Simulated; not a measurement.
# Ga2CdS4, r2SCANh: a self-consistent calculation at fixed positions

Program: an electronic-structure code (development build), plane waves with its own PAW datasets. The cell is strained, with displaced atoms. It was generated, and needn't be a real material.

## Input

Lengths are in Å, energies in eV and positions fractional. Keys for the starting density, mixing and convergence are left out.

```yaml
crystal:
  lattice:
    - [0.122243, 5.554305, 0.007133]
    - [5.505917, 0.122243, -0.031368]
    - [2.842416, 2.831831, -4.98648]
  atoms:
    - { symbol: Ga, position: [0.53902, 0.51607, 0.963192] }
    - { symbol: Ga, position: [0.786869, 0.250429, 0.479844] }
    - { symbol: Cd, position: [0.954694, 0.019816, 0.031127] }
    - { symbol: S, position: [0.379854, 0.402073, 0.725309] }
    - { symbol: S, position: [0.565506, 0.125611, 0.26541] }
    - { symbol: S, position: [0.889791, 0.886152, 0.721638] }
    - { symbol: S, position: [0.127098, 0.648071, 0.280162] }
kpoints:
  mp_grid: { grid: [2, 3, 2], shift: [0, 0, 0] }
magnetization:
  spin_polarized: false
scf:
  occupations: { method: methfessel_paxton, width: 0.0359 }
hamiltonian:
  pseudopotentials: { kind: paw }
  xc: r2scanh
basis:
  ecutwfc: 500
```

## Result

The hybrid ran on the mesh above. Its free energy and density were then corrected to a 4×4×4 mesh, by adding the change that an r2SCAN run showed between the two meshes.

- Free energy: -19475.0822 eV per cell, -2782.1546 eV per atom (its zero depends on the PAW datasets)
- Valence electrons: 70
- k-points at the start of the run: 8
- Spin: not polarised

Electrons near each atom are the smooth valence density's integral over a sphere (radii in Å: Ga 1.40, Cd 1.40, S 1.32). The spheres may overlap, only waves up to 11 Å⁻¹ are summed, and the values aren't ionic charges.

| Atom | Electrons |
|---|---|
| Ga 1 | 12.16 |
| Ga 2 | 12.12 |
| Cd 3 | 18.98 |
| S 4 | 5.33 |
| S 5 | 5.51 |
| S 6 | 5.50 |
| S 7 | 5.31 |

Long-wave Fourier components of the smooth valence density, as the integral over the cell of the density times exp(-iG·r), in electrons:

| h k l | d, Å | Re | Im |
|---|---|---|---|
| 0 0 1 | 4.974 | 13.6 | -2.17 |
| 1 0 0 | 4.853 | 7.21 | 16.3 |
| 1 0 1 | 4.841 | 3.26 | -7.66 |
| 0 1 1 | 4.838 | 4.05 | 2.82 |
| 0 1 0 | 4.791 | 5.92 | -11.0 |
| 1 1 1 | 3.997 | 15.2 | -0.76 |
| 1 -1 0 | 3.824 | 14.4 | 5.54 |
| 1 1 2 | 3.125 | 31.7 | -12.9 |
| 1 1 0 | 3.106 | 31.6 | 7.99 |
| 1 -1 -1 | 3.046 | 29.7 | -9.12 |
| 1 -1 1 | 3.017 | 29.4 | 13.1 |
| 0 1 2 | 2.855 | 4.88 | -18.5 |
| 1 0 -1 | 2.850 | 1.04 | 1.49 |
| 1 0 2 | 2.843 | 5.26 | 6.19 |

This state isn't known to be the ground state.
